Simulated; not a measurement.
# Fe5Th, PBE: a self-consistent calculation at fixed positions

Program: an electronic-structure code (development build), plane waves with its own PAW datasets. The cell is strained, with displaced atoms. It was generated, and needn't be a real material.

## Input

Lengths are in Å, energies in eV and positions fractional. Keys for the starting density, mixing and convergence are left out.

```yaml
crystal:
  lattice:
    - [5.234722, -0.066241, 0.041151]
    - [-2.674728, 4.537794, -0.046046]
    - [0.032561, -0.023271, 4.12361]
  atoms:
    - { symbol: Fe, position: [0.35228, 0.669248, 0.03844] }
    - { symbol: Fe, position: [0.677571, 0.363149, 0.989865] }
    - { symbol: Fe, position: [0.539158, 0.981522, 0.510117] }
    - { symbol: Fe, position: [0.468321, 0.443311, 0.481276] }
    - { symbol: Fe, position: [0.006911, 0.496985, 0.428244] }
    - { symbol: Th, position: [0.011273, 0.959188, 0.010712] }
kpoints:
  mp_grid: { grid: [4, 4, 5], shift: [0.0, 0.0, 0.0] }
magnetization:
  spin_polarized: false
scf:
  occupations: { method: fermi_dirac }
  lower_state_search: "off"
hamiltonian:
  pseudopotentials: { kind: paw }
  xc: pbe
basis:
  ecutwfc: 420
```

## Result

- Free energy: -35633.7722 eV per cell, -5938.9620 eV per atom (its zero depends on the PAW datasets)
- Energy extrapolated to zero smearing: -35633.5018 eV per cell
- Valence electrons: 92
- k-points at the start of the run: 42
- Spin: not polarised

Electrons near each atom are the smooth valence density's integral over a sphere (radii in Å: Fe 1.40, Th 1.40). The spheres may overlap, only waves up to 11 Å⁻¹ are summed, and the values aren't ionic charges.

| Atom | Electrons |
|---|---|
| Fe 1 | 15.87 |
| Fe 2 | 15.83 |
| Fe 3 | 15.65 |
| Fe 4 | 15.73 |
| Fe 5 | 15.84 |
| Th 6 | 8.59 |

Long-wave Fourier components of the smooth valence density, as the integral over the cell of the density times exp(-iG·r), in electrons:

| h k l | d, Å | Re | Im |
|---|---|---|---|
| 1 -1 0 | 4.575 | -17.2 | 1.15 |
| 0 1 0 | 4.503 | -21.6 | -0.04 |
| 1 0 0 | 4.476 | -20.1 | 0.88 |
| 0 0 1 | 4.123 | -5.84 | -9.28 |
| 1 -1 1 | 3.092 | 7.53 | -1.05 |
| 0 1 -1 | 3.058 | -1.89 | -2.71 |
| 1 0 1 | 3.044 | 0.60 | -2.31 |
| 1 -1 -1 | 3.034 | 1.42 | -8.17 |
| 0 1 1 | 3.025 | 2.84 | 12.6 |
| 1 0 -1 | 3.021 | 7.66 | 4.36 |
| 1 -2 0 | 2.633 | 14.7 | 9.92 |
| 2 -1 0 | 2.616 | 10.9 | -8.10 |
| 1 1 0 | 2.576 | 10.9 | 3.48 |
| 2 -2 0 | 2.288 | 14.0 | -11.7 |

This state isn't known to be the ground state. Spin polarisation was switched off, and a magnetic state may lie much lower.
